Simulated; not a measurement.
# Ba2Bi2O6, PBE: a self-consistent calculation at fixed positions

Program: an electronic-structure code (development build), plane waves with its own PAW datasets. The cell is a slab in vacuum. It was generated, and needn't be a real material.

## Input

Lengths are in Å, energies in eV and positions fractional. Keys for the starting density, mixing and convergence are left out.

```yaml
crystal:
  lattice:
    - [10.684201, 0.0, 0.0]
    - [-1.590836, -6.068896, 0.0]
    - [0.0, 0.0, 15.251073]
  atoms:
    - { symbol: Ba, position: [0.516602, 0.045775, 0.118742] }
    - { symbol: Ba, position: [0.813226, 0.721186, 0.033076] }
    - { symbol: Bi, position: [0.165955, 0.885181, 0.066945] }
    - { symbol: Bi, position: [0.902454, 0.278043, 0.147564] }
    - { symbol: O, position: [0.359472, 0.765331, 0.0243] }
    - { symbol: O, position: [0.994339, 0.023443, 0.105078] }
    - { symbol: O, position: [0.292263, 0.257214, 0.027561] }
    - { symbol: O, position: [0.542554, 0.531668, 0.105182] }
    - { symbol: O, position: [0.06276, 0.548896, 0.104717] }
    - { symbol: O, position: [0.797353, 0.232806, 0.030348] }
kpoints:
  mp_grid: { grid: [2, 3, 1], shift: [0.0, 0.5, 0.0] }
magnetization:
  spin_polarized: false
scf:
  occupations: { method: fermi_dirac }
  lower_state_search: "off"
hamiltonian:
  pseudopotentials: { kind: paw }
  xc: pbe
basis:
  ecutwfc: 420
```

## Result

- Free energy: -40088.8832 eV per cell, -4008.8883 eV per atom (its zero depends on the PAW datasets)
- Energy extrapolated to zero smearing: -40088.7091 eV per cell
- Valence electrons: 86
- k-points at the start of the run: 4
- Spin: not polarised

Electrons near each atom are the smooth valence density's integral over a sphere (radii in Å: Ba 1.40, Bi 1.40, O 0.95). The spheres may overlap, only waves up to 11 Å⁻¹ are summed, and the values aren't ionic charges.

| Atom | Electrons |
|---|---|
| Ba 1 | 7.31 |
| Ba 2 | 7.31 |
| Bi 3 | 12.60 |
| Bi 4 | 12.86 |
| O 5 | 5.35 |
| O 6 | 5.59 |
| O 7 | 5.25 |
| O 8 | 5.30 |
| O 9 | 5.54 |
| O 10 | 5.52 |

Long-wave Fourier components of the smooth valence density, as its integral over the cell times exp(-iG·r), in electrons:

| h k l | d, Å | Re | Im |
|---|---|---|---|
| 0 0 1 | 15.251 | 70.2 | -39.8 |
| 1 0 0 | 10.335 | 15.0 | -0.46 |
| 1 0 1 | 8.556 | 13.5 | -12.7 |
| 1 0 -1 | 8.556 | 7.82 | 6.70 |
| 0 0 2 | 7.625 | 34.3 | -57.0 |
| 1 0 2 | 6.136 | 2.12 | -20.0 |
| 1 0 -2 | 6.136 | 0.35 | 5.20 |
| 0 1 0 | 6.069 | 7.73 | -2.96 |
| 1 -1 0 | 5.931 | -10.7 | -2.88 |
| 0 1 1 | 5.639 | 1.01 | -1.72 |
| 0 1 -1 | 5.639 | 13.0 | 3.92 |
| 1 -1 1 | 5.528 | -4.72 | 3.16 |
| 1 -1 -1 | 5.528 | -8.15 | -13.0 |
| 2 0 0 | 5.168 | 3.94 | 9.20 |

This state isn't known to be the ground state.
